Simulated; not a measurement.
# F6Rb2Ti, PBEsol with on-site exact exchange: a self-consistent calculation at fixed positions

Program: an electronic-structure code (development build), plane waves with its own PAW datasets. The cell is a known structure type with other elements put in, at an estimated volume. It was generated, and needn't be a real material.

## Input

Lengths are in Å, energies in eV and positions fractional. Keys for the starting density, mixing and convergence are left out.

```yaml
crystal:
  lattice:
    - [0.0, 4.28549332, 4.28549332]
    - [4.28549332, 0.0, 4.28549332]
    - [4.28549332, 4.28549332, 0.0]
  atoms:
    - { symbol: F, position: [0.805, 0.195, 0.195] }
    - { symbol: F, position: [0.195, 0.805, 0.195] }
    - { symbol: F, position: [0.195, 0.805, 0.805] }
    - { symbol: F, position: [0.805, 0.195, 0.805] }
    - { symbol: F, position: [0.195, 0.195, 0.805] }
    - { symbol: F, position: [0.805, 0.805, 0.195] }
    - { symbol: Rb, position: [0.25, 0.25, 0.25] }
    - { symbol: Rb, position: [0.75, 0.75, 0.75] }
    - { symbol: Ti, position: [0.0, 0.0, 0.0] }
kpoints:
  mp_grid: { grid: [4, 4, 4], shift: [0.0, 0.0, 0.0] }
magnetization:
  spin_polarized: true
scf:
  occupations: { method: fermi_dirac }
hamiltonian:
  pseudopotentials: { kind: paw }
  xc: pbesol
  hubbard:
    projectors: all-electron-ortho-atomic
    sites: [{ species: Ti, l: d, exx: { coeff: 0.15 } }]
basis:
  ecutwfc: 420
```

## Result

- Free energy: -13717.1048 eV per cell, -1524.1228 eV per atom (its zero depends on the PAW datasets)
- Energy extrapolated to zero smearing: -13717.1048 eV per cell
- Valence electrons: 72
- k-points at the start of the run: 8
- Spin: collinear, with every site's spin moment under 0.01 μB

Electrons near each atom are the smooth valence density's integral over a sphere (radii in Å: F 0.96, Rb 1.40, Ti 1.40). The spheres may overlap, only waves up to 11 Å⁻¹ are summed, and the values aren't ionic charges.

| Atom | Electrons |
|---|---|
| F 1 | 6.86 |
| F 2 | 6.86 |
| F 3 | 6.86 |
| F 4 | 6.86 |
| F 5 | 6.86 |
| F 6 | 6.86 |
| Rb 7 | 7.44 |
| Rb 8 | 7.44 |
| Ti 9 | 16.53 |

Eigenvalues of the Hubbard occupation matrices (spin up; spin down):

- Ti 9 3d: 0.19 0.19 0.19 0.28 0.28; 0.19 0.19 0.19 0.28 0.28

Long-wave Fourier components of the smooth valence density, as the integral over the cell of the density times exp(-iG·r), in electrons:

| h k l | d, Å | Re | Im |
|---|---|---|---|
| 0 0 1 | 4.949 | 22.6 | 0.00 |
| 0 1 0 | 4.949 | 22.6 | 0.00 |
| 1 0 0 | 4.949 | 22.6 | 0.00 |
| 1 1 1 | 4.949 | 22.6 | 0.00 |
| 0 1 1 | 4.285 | 12.6 | 0.00 |
| 1 0 1 | 4.285 | 12.6 | 0.00 |
| 1 1 0 | 4.285 | 12.6 | 0.00 |
| 0 1 -1 | 3.030 | 9.68 | 0.00 |
| 1 0 -1 | 3.030 | 9.68 | 0.00 |
| 1 1 2 | 3.030 | 9.68 | 0.00 |
| 1 2 1 | 3.030 | 9.68 | 0.00 |
| 1 -1 0 | 3.030 | 9.68 | 0.00 |
| 2 1 1 | 3.030 | 9.68 | 0.00 |
| 0 1 2 | 2.584 | 4.48 | 0.00 |

This state isn't known to be the ground state.
